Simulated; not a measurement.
# Cs2Ag2Cl4, revPBE: a self-consistent calculation at fixed positions

Program: an electronic-structure code (development build), plane waves with its own PAW datasets. The cell is a known structure type with other elements put in, then strained and with its atoms displaced. It was generated, and needn't be a real material.

## Input

Lengths are in Å, energies in eV and positions fractional. Keys for the starting density, mixing and convergence are left out.

```yaml
crystal:
  lattice:
    - [0.013154, 4.374021, 0.008712]
    - [9.563212, -2.158412, 0.021332]
    - [-0.015358, -0.011324, -5.667165]
  atoms:
    - { symbol: Cs, position: [0.519818, 0.134206, 0.740124] }
    - { symbol: Cs, position: [0.42743, 0.841846, 0.194012] }
    - { symbol: Ag, position: [0.2155, 0.385715, 0.218314] }
    - { symbol: Ag, position: [0.825176, 0.597869, 0.771173] }
    - { symbol: Cl, position: [0.930869, 0.854615, 0.714316] }
    - { symbol: Cl, position: [0.05618, 0.126611, 0.244209] }
    - { symbol: Cl, position: [0.225975, 0.458625, 0.748213] }
    - { symbol: Cl, position: [0.762965, 0.554671, 0.232346] }
kpoints:
  mp_grid: { grid: [4, 2, 3], shift: [0.0, 0.5, 0.5] }
magnetization:
  spin_polarized: false
scf:
  occupations: { method: gaussian, width: 0.0809 }
  lower_state_search: "off"
hamiltonian:
  pseudopotentials: { kind: paw }
  xc: revpbe
basis:
  ecutwfc: 420
```

## Result

- Free energy: -30885.8701 eV per cell, -3860.7338 eV per atom (its zero depends on the PAW datasets)
- Energy extrapolated to zero smearing: -30885.8701 eV per cell
- Valence electrons: 84
- k-points at the start of the run: 12
- Spin: not polarised

Electrons near each atom are the smooth valence density's integral over a sphere (radii in Å: Cs 1.40, Ag 1.40, Cl 1.28). The spheres may overlap, only waves up to 11 Å⁻¹ are summed, and the values aren't ionic charges.

| Atom | Electrons |
|---|---|
| Cs 1 | 6.71 |
| Cs 2 | 6.71 |
| Ag 3 | 17.91 |
| Ag 4 | 18.01 |
| Cl 5 | 6.26 |
| Cl 6 | 6.25 |
| Cl 7 | 6.25 |
| Cl 8 | 6.23 |

Long-wave Fourier components of the smooth valence density, as its integral over the cell times exp(-iG·r), in electrons:

| h k l | d, Å | Re | Im |
|---|---|---|---|
| 0 1 0 | 9.570 | -22.9 | 0.32 |
| 0 0 1 | 5.667 | 6.80 | 0.45 |
| 0 1 -1 | 4.888 | 11.4 | 1.17 |
| 0 1 1 | 4.865 | -20.2 | -0.89 |
| 0 2 0 | 4.785 | 12.0 | -0.58 |
| 1 0 0 | 4.270 | 11.4 | -2.48 |
| 1 -1 0 | 4.258 | 12.5 | -2.50 |
| 0 2 -1 | 3.666 | -20.1 | -2.27 |
| 0 2 1 | 3.646 | 22.1 | 4.49 |
| 1 1 0 | 3.618 | -27.6 | 1.44 |
| 1 -2 0 | 3.598 | -25.1 | 4.76 |
| 1 0 -1 | 3.418 | 22.1 | -4.41 |
| 1 -1 -1 | 3.409 | -25.1 | 6.51 |
| 1 0 1 | 3.402 | -22.4 | 1.27 |

This state isn't known to be the ground state.
